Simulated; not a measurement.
# OAg, HSE06: a self-consistent calculation at fixed positions

Program: an electronic-structure code (development build), plane waves with its own PAW datasets. The cell is a known structure type with other elements put in, at an estimated volume. It was generated, and needn't be a real material.

## Input

Lengths are in Å, energies in eV and positions fractional. Keys for the starting density, mixing and convergence are left out.

```yaml
crystal:
  lattice:
    - [3.037899, 0.0, 0.0]
    - [0.0, 3.037899, 0.0]
    - [0.0, 0.0, 3.037899]
  atoms:
    - { symbol: O, position: [0.5, 0.5, 0.5] }
    - { symbol: Ag, position: [0.0, 0.0, 0.0] }
kpoints:
  mp_grid: { grid: [4, 4, 4], shift: [0, 0, 0] }
magnetization:
  spin_polarized: false
scf:
  occupations: { method: fermi_dirac }
hamiltonian:
  pseudopotentials: { kind: paw }
  xc: hse06
basis:
  ecutwfc: 420
```

## Result

The hybrid ran on the mesh above. Its free energy and density were then corrected to a 6×6×6 mesh, by adding the change that a PBE run showed between the two meshes.

- Free energy: -8156.7505 eV per cell, -4078.3753 eV per atom (its zero depends on the PAW datasets)
- Valence electrons: 25
- k-points at the start of the run: 10
- Spin: not polarised

Electrons near each atom are the smooth valence density's integral over a sphere (radii in Å: O 0.95, Ag 1.40). The spheres may overlap, only waves up to 11 Å⁻¹ are summed, and the values aren't ionic charges.

| Atom | Electrons |
|---|---|
| O 1 | 5.35 |
| Ag 2 | 17.74 |

Long-wave Fourier components of the smooth valence density, as its integral over the cell times exp(-iG·r), in electrons:

| h k l | d, Å | Re | Im |
|---|---|---|---|
| 0 0 1 | 3.038 | 8.28 | 0.00 |
| 0 1 0 | 3.038 | 8.28 | 0.00 |
| 1 0 0 | 3.038 | 8.28 | 0.00 |
| 0 1 1 | 2.148 | 12.5 | 0.00 |
| 0 1 -1 | 2.148 | 12.5 | 0.00 |
| 1 0 1 | 2.148 | 12.5 | 0.00 |
| 1 0 -1 | 2.148 | 12.5 | 0.00 |
| 1 1 0 | 2.148 | 12.5 | 0.00 |
| 1 -1 0 | 2.148 | 12.5 | 0.00 |
| 1 1 1 | 1.754 | 4.61 | 0.00 |
| 1 1 -1 | 1.754 | 4.61 | 0.00 |
| 1 -1 1 | 1.754 | 4.61 | 0.00 |
| 1 -1 -1 | 1.754 | 4.61 | 0.00 |
| 0 0 2 | 1.519 | 7.00 | 0.00 |

This state isn't known to be the ground state.
